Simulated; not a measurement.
# Cm4O4, PBE: a self-consistent calculation at fixed positions

Program: an electronic-structure code (development build), plane waves with its own PAW datasets. The cell is strained, with displaced atoms. It was generated, and needn't be a real material.

## Input

Lengths are in Å, energies in eV and positions fractional. Keys for the starting density, mixing and convergence are left out.

```yaml
crystal:
  lattice:
    - [-5.325699, 0.080429, 0.122798]
    - [-0.122798, -0.029991, 4.915145]
    - [-2.804677, 5.248368, 2.48898]
  atoms:
    - { symbol: Cm, position: [0.028827, 0.975909, 0.981246] }
    - { symbol: Cm, position: [0.489721, 0.505301, 0.98685] }
    - { symbol: Cm, position: [0.264514, 0.745118, 0.491798] }
    - { symbol: Cm, position: [0.742178, 0.241045, 0.512694] }
    - { symbol: O, position: [0.261501, 0.255542, 0.497328] }
    - { symbol: O, position: [0.75743, 0.741422, 0.503756] }
    - { symbol: O, position: [0.003885, 0.510122, 0.9893] }
    - { symbol: O, position: [0.490725, 0.006867, 0.999765] }
kpoints:
  mp_grid: { grid: [4, 4, 4], shift: [0.5, 0.5, 0.5] }
magnetization:
  spin_polarized: false
scf:
  occupations: { method: fermi_dirac }
  lower_state_search: "off"
hamiltonian:
  pseudopotentials: { kind: paw }
  xc: pbe
basis:
  ecutwfc: 420
```

## Result

- Free energy: -67040.0061 eV per cell, -8380.0008 eV per atom (its zero depends on the PAW datasets)
- Energy extrapolated to zero smearing: -67038.9812 eV per cell
- Valence electrons: 96
- k-points at the start of the run: 32
- Spin: not polarised

Electrons near each atom are the smooth valence density's integral over a sphere (radii in Å: Cm 1.40, O 0.95). The spheres may overlap, only waves up to 11 Å⁻¹ are summed, and the values aren't ionic charges.

| Atom | Electrons |
|---|---|
| Cm 1 | 15.54 |
| Cm 2 | 15.51 |
| Cm 3 | 15.50 |
| Cm 4 | 15.50 |
| O 5 | 5.57 |
| O 6 | 5.57 |
| O 7 | 5.57 |
| O 8 | 5.58 |

Long-wave Fourier components of the smooth valence density, as the integral over the cell of the density times exp(-iG·r), in electrons:

| h k l | d, Å | Re | Im |
|---|---|---|---|
| 0 0 1 | 5.221 | -0.09 | 3.71 |
| 1 0 1 | 4.800 | 0.19 | -3.01 |
| 1 0 0 | 4.681 | -2.24 | -3.75 |
| 0 1 0 | 4.466 | -0.28 | 2.58 |
| 0 1 1 | 4.422 | 1.18 | 2.68 |
| 1 1 1 | 3.698 | -0.13 | 1.65 |
| 1 -1 0 | 3.524 | -0.59 | -2.49 |
| 1 1 2 | 3.035 | 20.7 | 4.01 |
| 1 1 0 | 3.001 | 20.8 | 1.21 |
| 1 -1 1 | 2.962 | 20.1 | -2.10 |
| 1 0 2 | 2.955 | 1.65 | -1.50 |
| 1 -1 -1 | 2.882 | 18.6 | -4.54 |
| 1 0 -1 | 2.872 | 2.37 | -3.23 |
| 0 1 -1 | 2.857 | -0.80 | 1.66 |

This state isn't known to be the ground state. Spin polarisation was switched off, and a magnetic state may lie much lower.
